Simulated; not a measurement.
# Ag2InO8Rb, PBE: a self-consistent calculation at fixed positions

Program: an electronic-structure code (development build), plane waves with its own PAW datasets. The cell is a known structure type with other elements put in, then strained and with its atoms displaced. It was generated, and needn't be a real material.

## Input

Lengths are in Å, energies in eV and positions fractional. Keys for the starting density, mixing and convergence are left out.

```yaml
crystal:
  lattice:
    - [5.938886, 0.214198, 0.049392]
    - [-2.783942, 5.024408, -0.005506]
    - [0.064727, 0.029039, 7.656597]
  atoms:
    - { symbol: Ag, position: [0.357992, 0.674814, 0.247881] }
    - { symbol: Ag, position: [0.669001, 0.325542, 0.753593] }
    - { symbol: In, position: [0.013184, 0.019306, 0.994523] }
    - { symbol: O, position: [0.329146, 0.682231, 0.483219] }
    - { symbol: O, position: [0.66623, 0.333029, 0.516157] }
    - { symbol: Rb, position: [0.012723, 0.99858, 0.507436] }
    - { symbol: O, position: [0.151711, 0.30696, 0.174439] }
    - { symbol: O, position: [0.700857, 0.863029, 0.17615] }
    - { symbol: O, position: [0.13592, 0.842141, 0.167913] }
    - { symbol: O, position: [0.316657, 0.155723, 0.844186] }
    - { symbol: O, position: [0.841101, 0.678566, 0.813867] }
    - { symbol: O, position: [0.858325, 0.147493, 0.830949] }
kpoints:
  mp_grid: { grid: [4, 4, 3], shift: [0.5, 0.0, 0.5] }
magnetization:
  spin_polarized: false
scf:
  occupations: { method: fermi_dirac, width: 0.1085 }
  lower_state_search: "off"
hamiltonian:
  pseudopotentials: { kind: paw }
  xc: pbe
basis:
  ecutwfc: 420
```

## Result

- Free energy: -28561.6180 eV per cell, -2380.1348 eV per atom (its zero depends on the PAW datasets)
- Energy extrapolated to zero smearing: -28561.3813 eV per cell
- Valence electrons: 108
- k-points at the start of the run: 24
- Spin: not polarised

Electrons near each atom are the smooth valence density's integral over a sphere (radii in Å: Ag 1.40, In 1.40, O 0.95, Rb 1.40). The spheres may overlap, only waves up to 11 Å⁻¹ are summed, and the values aren't ionic charges.

| Atom | Electrons |
|---|---|
| Ag 1 | 18.64 |
| Ag 2 | 18.79 |
| In 3 | 12.19 |
| O 4 | 5.44 |
| O 5 | 5.44 |
| Rb 6 | 7.46 |
| O 7 | 5.51 |
| O 8 | 5.50 |
| O 9 | 5.48 |
| O 10 | 5.55 |
| O 11 | 5.50 |
| O 12 | 5.61 |

Long-wave Fourier components of the smooth valence density, as its integral over the cell times exp(-iG·r), in electrons:

| h k l | d, Å | Re | Im |
|---|---|---|---|
| 0 0 1 | 7.656 | 9.37 | 0.55 |
| 1 0 0 | 5.298 | 3.07 | 0.49 |
| 0 1 0 | 5.121 | 5.87 | -1.34 |
| 1 -1 0 | 4.977 | 4.24 | 0.62 |
| 1 0 1 | 4.394 | -20.0 | 1.42 |
| 1 0 -1 | 4.320 | 44.2 | -2.90 |
| 0 1 1 | 4.270 | 45.7 | -2.76 |
| 0 1 -1 | 4.244 | -21.1 | -2.20 |
| 1 -1 1 | 4.193 | 46.2 | -0.73 |
| 1 -1 -1 | 4.153 | -20.6 | 2.46 |
| 0 0 2 | 3.828 | -21.1 | 0.57 |
| 1 0 2 | 3.130 | 13.7 | -4.89 |
| 1 0 -2 | 3.076 | 20.3 | -2.75 |
| 0 1 2 | 3.076 | 21.5 | -1.57 |

This state isn't known to be the ground state.
